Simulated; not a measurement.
# Mg2Cu3O6, r2SCAN: a self-consistent calculation at fixed positions

Program: an electronic-structure code (development build), plane waves with its own PAW datasets. The cell is a crystal's, with a point defect. It was generated, and needn't be a real material.

## Input

Lengths are in Å, energies in eV and positions fractional. Keys for the starting density, mixing and convergence are left out.

```yaml
crystal:
  lattice:
    - [4.046453, 0.183606, 0.112737]
    - [0.429179, 9.157737, -0.065559]
    - [0.089908, -0.022367, 3.269473]
  atoms:
    - { symbol: Mg, position: [0.253544, 0.244925, 0.380681], spin: 0.0 }
    - { symbol: Mg, position: [0.76733, 0.722579, 0.695291], spin: 0.0 }
    - { symbol: Cu, position: [0.710148, 0.074823, 0.788713], spin: 1.0 }
    - { symbol: Cu, position: [0.250881, 0.906969, 0.142684], spin: 1.0 }
    - { symbol: Cu, position: [0.259324, 0.600384, 0.176628], spin: 1.0 }
    - { symbol: O, position: [0.773116, 0.255789, 0.41248], spin: 0.0 }
    - { symbol: O, position: [0.256334, 0.748992, 0.581615], spin: 0.0 }
    - { symbol: O, position: [0.247475, 0.074262, 0.883524], spin: 0.0 }
    - { symbol: O, position: [0.233777, 0.409318, 0.881803], spin: 0.0 }
    - { symbol: O, position: [0.759826, 0.903823, 0.105015], spin: 0.0 }
    - { symbol: O, position: [0.756052, 0.60469, 0.13435], spin: 0.0 }
kpoints:
  mp_grid: { grid: [5, 2, 6], shift: [0.0, 0.5, 0.5] }
magnetization:
  spin_polarized: true
scf:
  occupations: { method: cold, width: 0.0425 }
hamiltonian:
  pseudopotentials: { kind: paw }
  xc: r2scan
basis:
  ecutwfc: 500
```

## Result

- Free energy: -27154.6784 eV per cell, -2468.6071 eV per atom (its zero depends on the PAW datasets)
- Energy extrapolated to zero smearing: -27154.6784 eV per cell
- Valence electrons: 113
- k-points at the start of the run: 30
- Spin: collinear
- Total spin moment of the cell: about 1.8 μB

Electrons near each atom are the smooth valence density's integral over a sphere (radii in Å: Mg 1.40, Cu 1.40, O 0.95). The spheres may overlap, only waves up to 11 Å⁻¹ are summed, and the values aren't ionic charges. The spin moments are the program's own, from other spheres that don't overlap.

| Atom | Electrons | Spin moment, μB |
|---|---|---|
| Mg 1 | 9.42 | 0.00 |
| Mg 2 | 10.04 | 0.00 |
| Cu 3 | 18.90 | 0.29 |
| Cu 4 | 19.21 | -0.25 |
| Cu 5 | 18.89 | 0.34 |
| O 6 | 5.57 | 0.36 |
| O 7 | 5.72 | 0.03 |
| O 8 | 5.75 | 0.00 |
| O 9 | 5.40 | 0.82 |
| O 10 | 5.70 | -0.01 |
| O 11 | 5.72 | 0.10 |

Long-wave Fourier components of the smooth valence density, as its integral over the cell times exp(-iG·r), in electrons:

| h k l | d, Å | Re | Im |
|---|---|---|---|
| 0 1 0 | 9.128 | 15.6 | 13.6 |
| 0 2 0 | 4.564 | 3.20 | -16.5 |
| 1 0 0 | 4.029 | -2.63 | -16.3 |
| 1 1 0 | 3.819 | 5.45 | 12.4 |
| 1 -1 0 | 3.566 | -11.7 | 9.72 |
| 0 0 1 | 3.265 | 17.3 | -8.95 |
| 1 2 0 | 3.170 | 10.1 | 0.78 |
| 0 1 -1 | 3.092 | -4.15 | -2.33 |
| 0 1 1 | 3.057 | 17.5 | 23.6 |
| 0 3 0 | 3.043 | 9.82 | 14.3 |
| 1 -2 0 | 2.890 | -15.9 | -6.80 |
| 0 2 -1 | 2.678 | 16.1 | 1.10 |
| 0 2 1 | 2.634 | 35.8 | 0.57 |
| 1 0 1 | 2.610 | -32.2 | -10.5 |

This state isn't known to be the ground state.
